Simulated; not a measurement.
# Se4Er2Rb2, PBE: a self-consistent calculation at fixed positions

Program: an electronic-structure code (development build), plane waves with its own PAW datasets. The cell is strained, with displaced atoms. It was generated, and needn't be a real material.

## Input

Lengths are in Å, energies in eV and positions fractional. Keys for the starting density, mixing and convergence are left out.

```yaml
crystal:
  lattice:
    - [6.354489, 3.80576, 0.099736]
    - [-2.083502, 3.745725, 0.059106]
    - [2.156594, 1.419892, 8.06128]
  atoms:
    - { symbol: Se, position: [0.285475, 0.480063, 0.730451] }
    - { symbol: Se, position: [0.79482, 0.98587, 0.704715] }
    - { symbol: Se, position: [0.235049, 0.025884, 0.325084] }
    - { symbol: Se, position: [0.721308, 0.489695, 0.295282] }
    - { symbol: Er, position: [0.98051, 0.50485, 0.494034] }
    - { symbol: Er, position: [0.472926, 0.955007, 0.481404] }
    - { symbol: Rb, position: [0.024392, 0.096298, 0.9787] }
    - { symbol: Rb, position: [0.545304, 0.419981, 0.9876] }
kpoints:
  mp_grid: { grid: [3, 4, 3], shift: [0.5, 0.5, 0.0] }
magnetization:
  spin_polarized: false
scf:
  occupations: { method: fermi_dirac }
  lower_state_search: "off"
hamiltonian:
  pseudopotentials: { kind: paw }
  xc: pbe
basis:
  ecutwfc: 420
```

## Result

- Free energy: -52594.2807 eV per cell, -6574.2851 eV per atom (its zero depends on the PAW datasets)
- Energy extrapolated to zero smearing: -52593.6702 eV per cell
- Valence electrons: 126
- k-points at the start of the run: 18
- Spin: not polarised

Electrons near each atom are the smooth valence density's integral over a sphere (radii in Å: Se 1.40, Er 1.40, Rb 1.40). The spheres may overlap, only waves up to 11 Å⁻¹ are summed, and the values aren't ionic charges.

| Atom | Electrons |
|---|---|
| Se 1 | 15.01 |
| Se 2 | 15.04 |
| Se 3 | 15.15 |
| Se 4 | 15.05 |
| Er 5 | 19.87 |
| Er 6 | 19.95 |
| Rb 7 | 7.50 |
| Rb 8 | 7.48 |

Long-wave Fourier components of the smooth valence density, as its integral over the cell times exp(-iG·r), in electrons:

| h k l | d, Å | Re | Im |
|---|---|---|---|
| 0 0 1 | 8.024 | -42.3 | 0.10 |
| 1 0 0 | 7.022 | -0.08 | -0.36 |
| 1 0 1 | 6.380 | 0.55 | 6.16 |
| 1 0 -1 | 4.610 | -1.81 | -1.60 |
| 0 1 0 | 4.283 | -1.08 | -4.29 |
| 1 0 2 | 4.085 | 9.28 | -4.91 |
| 0 0 2 | 4.012 | 2.51 | 14.8 |
| 0 1 1 | 3.821 | -4.63 | -10.1 |
| 0 1 -1 | 3.736 | -2.69 | -9.15 |
| 1 1 0 | 3.693 | -16.1 | -11.0 |
| 2 0 1 | 3.672 | -25.1 | -14.5 |
| 1 1 1 | 3.626 | -8.45 | 14.7 |
| 1 -1 0 | 3.621 | -10.5 | -3.15 |
| 2 0 0 | 3.511 | -4.75 | 10.1 |

This state isn't known to be the ground state.
